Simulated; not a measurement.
# Hg4P6Sb2, PBEsol: a self-consistent calculation at fixed positions

Program: an electronic-structure code (development build), plane waves with its own PAW datasets. The cell is a known structure type with other elements put in, then strained and with its atoms displaced. It was generated, and needn't be a real material.

## Input

Lengths are in Å, energies in eV and positions fractional. Keys for the starting density, mixing and convergence are left out.

```yaml
crystal:
  lattice:
    - [3.877851, 4.407305, 0.021702]
    - [3.896749, -4.424068, 0.026351]
    - [1.336206, 0.000862, -7.339234]
  atoms:
    - { symbol: Hg, position: [0.167904, 0.863441, 0.005064] }
    - { symbol: Hg, position: [0.843469, 0.141188, 0.503476] }
    - { symbol: Hg, position: [0.650419, 0.355589, 0.911655] }
    - { symbol: Hg, position: [0.354631, 0.648984, 0.421234] }
    - { symbol: P, position: [0.147788, 0.069456, 0.673812] }
    - { symbol: P, position: [0.068425, 0.164273, 0.185576] }
    - { symbol: P, position: [0.044515, 0.442542, 0.970532] }
    - { symbol: P, position: [0.43174, 0.044425, 0.471635] }
    - { symbol: P, position: [0.415163, 0.313228, 0.242835] }
    - { symbol: P, position: [0.320887, 0.408557, 0.733487] }
    - { symbol: Sb, position: [0.599045, 0.899912, 0.005252] }
    - { symbol: Sb, position: [0.903787, 0.576971, 0.505812] }
kpoints:
  mp_grid: { grid: [3, 3, 3], shift: [0.0, 0.0, 0.0] }
magnetization:
  spin_polarized: false
scf:
  occupations: { method: methfessel_paxton, width: 0.097 }
  lower_state_search: "off"
hamiltonian:
  pseudopotentials: { kind: paw }
  xc: pbesol
basis:
  ecutwfc: 420
```

## Result

- Free energy: -71924.4150 eV per cell, -5993.7013 eV per atom (its zero depends on the PAW datasets)
- Energy extrapolated to zero smearing: -71924.4161 eV per cell
- Valence electrons: 140
- k-points at the start of the run: 14
- Spin: not polarised

Electrons near each atom are the smooth valence density's integral over a sphere (radii in Å: Hg 1.40, P 1.39, Sb 1.40). The spheres may overlap, only waves up to 11 Å⁻¹ are summed, and the values aren't ionic charges.

| Atom | Electrons |
|---|---|
| Hg 1 | 18.84 |
| Hg 2 | 18.91 |
| Hg 3 | 18.81 |
| Hg 4 | 18.84 |
| P 5 | 4.88 |
| P 6 | 4.83 |
| P 7 | 4.77 |
| P 8 | 4.95 |
| P 9 | 4.70 |
| P 10 | 4.67 |
| Sb 11 | 13.13 |
| Sb 12 | 13.14 |

Long-wave Fourier components of the smooth valence density, as its integral over the cell times exp(-iG·r), in electrons:

| h k l | d, Å | Re | Im |
|---|---|---|---|
| 0 0 1 | 7.347 | -1.07 | 0.69 |
| 0 1 0 | 5.798 | 1.20 | 0.71 |
| 1 0 0 | 5.773 | -1.45 | 1.85 |
| 0 1 1 | 4.871 | 25.0 | 0.27 |
| 1 0 1 | 4.859 | -25.0 | -1.79 |
| 1 -1 0 | 4.416 | -22.1 | 0.82 |
| 0 1 -1 | 4.288 | 2.57 | 5.95 |
| 1 0 -1 | 4.275 | -1.74 | -5.21 |
| 1 1 0 | 3.829 | 32.5 | -4.32 |
| 1 -1 1 | 3.786 | 13.6 | -28.9 |
| 1 -1 -1 | 3.783 | -12.4 | -28.7 |
| 0 0 2 | 3.674 | 60.0 | 19.1 |
| 1 1 1 | 3.665 | -0.92 | -2.25 |
| 0 1 2 | 3.304 | 8.58 | -2.30 |

This state isn't known to be the ground state.
